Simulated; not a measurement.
# Sc2C4Ag2N4, a composed functional: a self-consistent calculation at fixed positions

Program: an electronic-structure code (development build), plane waves with its own PAW datasets. The cell is a known structure type with other elements put in, at an estimated volume. It was generated, and needn't be a real material.

## Input

Lengths are in Å, energies in eV and positions fractional. Keys for the starting density, mixing and convergence are left out.

```yaml
crystal:
  lattice:
    - [0.0, 3.704233, 0.0]
    - [3.280892, -1.852116, 0.0]
    - [0.619525, 0.0, -17.307952]
  atoms:
    - { symbol: Sc, position: [0.9611, 0.0, 0.25] }
    - { symbol: Sc, position: [0.0389, 0.0, 0.75] }
    - { symbol: C, position: [0.8008, 0.3862, 0.8911] }
    - { symbol: C, position: [0.4146, 0.6138, 0.6089] }
    - { symbol: C, position: [0.1992, 0.6138, 0.1089] }
    - { symbol: C, position: [0.5854, 0.3862, 0.3911] }
    - { symbol: Ag, position: [0.5, 0.5, 0.5] }
    - { symbol: Ag, position: [0.0, 0.5, 0.0] }
    - { symbol: "N", position: [0.693, 0.3216, 0.8282] }
    - { symbol: "N", position: [0.3714, 0.6784, 0.6718] }
    - { symbol: "N", position: [0.307, 0.6784, 0.1718] }
    - { symbol: "N", position: [0.6286, 0.3216, 0.3282] }
kpoints:
  mp_grid: { grid: [6, 6, 1], shift: [0.0, 0.0, 0.5] }
magnetization:
  spin_polarized: false
scf:
  occupations: { method: fermi_dirac }
  lower_state_search: "off"
hamiltonian:
  pseudopotentials: { kind: paw }
  xc: { exchange: { rpw86: 0.75, pbe: 0.25 }, correlation: lyp }
basis:
  ecutwfc: 420
```

## Result

- Free energy: -22114.0403 eV per cell, -1842.8367 eV per atom (its zero depends on the PAW datasets)
- Energy extrapolated to zero smearing: -22113.9044 eV per cell
- Valence electrons: 96
- k-points at the start of the run: 13
- Spin: not polarised

Electrons near each atom are the smooth valence density's integral over a sphere (radii in Å: Sc 1.40, C 1.06, Ag 1.40, N 1.02). The spheres may overlap, only waves up to 11 Å⁻¹ are summed, and the values aren't ionic charges.

| Atom | Electrons |
|---|---|
| Sc 1 | 9.37 |
| Sc 2 | 9.37 |
| C 3 | 4.68 |
| C 4 | 4.68 |
| C 5 | 4.68 |
| C 6 | 4.68 |
| Ag 7 | 18.26 |
| Ag 8 | 18.26 |
| N 9 | 5.42 |
| N 10 | 5.42 |
| N 11 | 5.42 |
| N 12 | 5.42 |

Long-wave Fourier components of the smooth valence density, as its integral over the cell times exp(-iG·r), in electrons:

| h k l | d, Å | Re | Im |
|---|---|---|---|
| 0 0 2 | 8.654 | 8.35 | 0.00 |
| 0 0 4 | 4.327 | 29.6 | 0.00 |
| 0 1 0 | 3.279 | -27.0 | 0.00 |
| 1 0 0 | 3.225 | 2.79 | 0.00 |
| 1 -1 0 | 3.225 | 2.79 | 0.00 |
| 1 0 1 | 3.181 | 32.3 | 0.00 |
| 1 -1 -1 | 3.181 | -32.3 | 0.00 |
| 1 0 -1 | 3.161 | 31.1 | 0.00 |
| 1 -1 1 | 3.161 | -31.1 | 0.00 |
| 0 1 2 | 3.103 | -20.4 | 0.00 |
| 1 0 2 | 3.040 | -24.9 | 0.00 |
| 1 -1 -2 | 3.040 | -24.9 | 0.00 |
| 0 1 -2 | 3.030 | -52.3 | 0.00 |
| 1 0 -2 | 3.005 | 7.07 | 0.00 |

This state isn't known to be the ground state.
